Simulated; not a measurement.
# Co2Sc4, HSE06: a self-consistent calculation at fixed positions

Program: an electronic-structure code (development build), plane waves with its own PAW datasets. The cell is strained, with displaced atoms. It was generated, and needn't be a real material.

## Input

Lengths are in Å, energies in eV and positions fractional. Keys for the starting density, mixing and convergence are left out.

```yaml
crystal:
  lattice:
    - [-3.322843, 3.190432, 2.689832]
    - [3.372371, -3.363301, 2.942274]
    - [3.247084, 3.287543, -2.886055]
  atoms:
    - { symbol: Co, position: [0.246358, 0.249073, 0.027753] }
    - { symbol: Co, position: [0.732886, 0.763468, 0.99822] }
    - { symbol: Sc, position: [0.72587, 0.189254, 0.864393] }
    - { symbol: Sc, position: [0.157953, 0.305102, 0.503243] }
    - { symbol: Sc, position: [0.306251, 0.817167, 0.156809] }
    - { symbol: Sc, position: [0.851782, 0.676782, 0.485948] }
kpoints:
  mp_grid: { grid: [3, 3, 2], shift: [0, 0, 0] }
magnetization:
  spin_polarized: false
scf:
  occupations: { method: fermi_dirac }
hamiltonian:
  pseudopotentials: { kind: paw }
  xc: hse06
basis:
  ecutwfc: 420
```

## Result

The hybrid ran on the mesh above. Its free energy and density were then corrected to a 5×4×4 mesh, by adding the change that a PBE run showed between the two meshes.

- Free energy: -18791.4674 eV per cell, -3131.9112 eV per atom (its zero depends on the PAW datasets)
- Valence electrons: 78
- k-points at the start of the run: 10
- Spin: not polarised

Electrons near each atom are the smooth valence density's integral over a sphere (radii in Å: Co 1.39, Sc 1.40). The spheres may overlap, only waves up to 11 Å⁻¹ are summed, and the values aren't ionic charges.

| Atom | Electrons |
|---|---|
| Co 1 | 16.70 |
| Co 2 | 16.67 |
| Sc 3 | 9.49 |
| Sc 4 | 9.45 |
| Sc 5 | 9.41 |
| Sc 6 | 9.38 |

Long-wave Fourier components of the smooth valence density, as its integral over the cell times exp(-iG·r), in electrons:

| h k l | d, Å | Re | Im |
|---|---|---|---|
| 1 -1 0 | 4.678 | 22.1 | 3.74 |
| 0 0 1 | 4.575 | 23.1 | -3.69 |
| 0 1 -1 | 4.377 | 1.58 | -0.07 |
| 0 1 0 | 4.320 | 1.31 | -0.56 |
| 1 0 -1 | 4.251 | 1.52 | 0.53 |
| 1 0 0 | 4.122 | 3.91 | 0.02 |
| 1 -1 -1 | 3.309 | 13.1 | 5.88 |
| 1 -1 1 | 3.234 | 8.87 | 2.41 |
| 1 1 -1 | 2.812 | -1.57 | -3.34 |
| 1 -2 0 | 2.675 | -13.7 | 2.37 |
| 1 -2 1 | 2.668 | 20.1 | -1.36 |
| 0 1 -2 | 2.614 | -8.77 | -0.56 |
| 1 0 -2 | 2.605 | 21.3 | 0.43 |
| 2 -1 -1 | 2.583 | -19.3 | 2.29 |

This state isn't known to be the ground state.
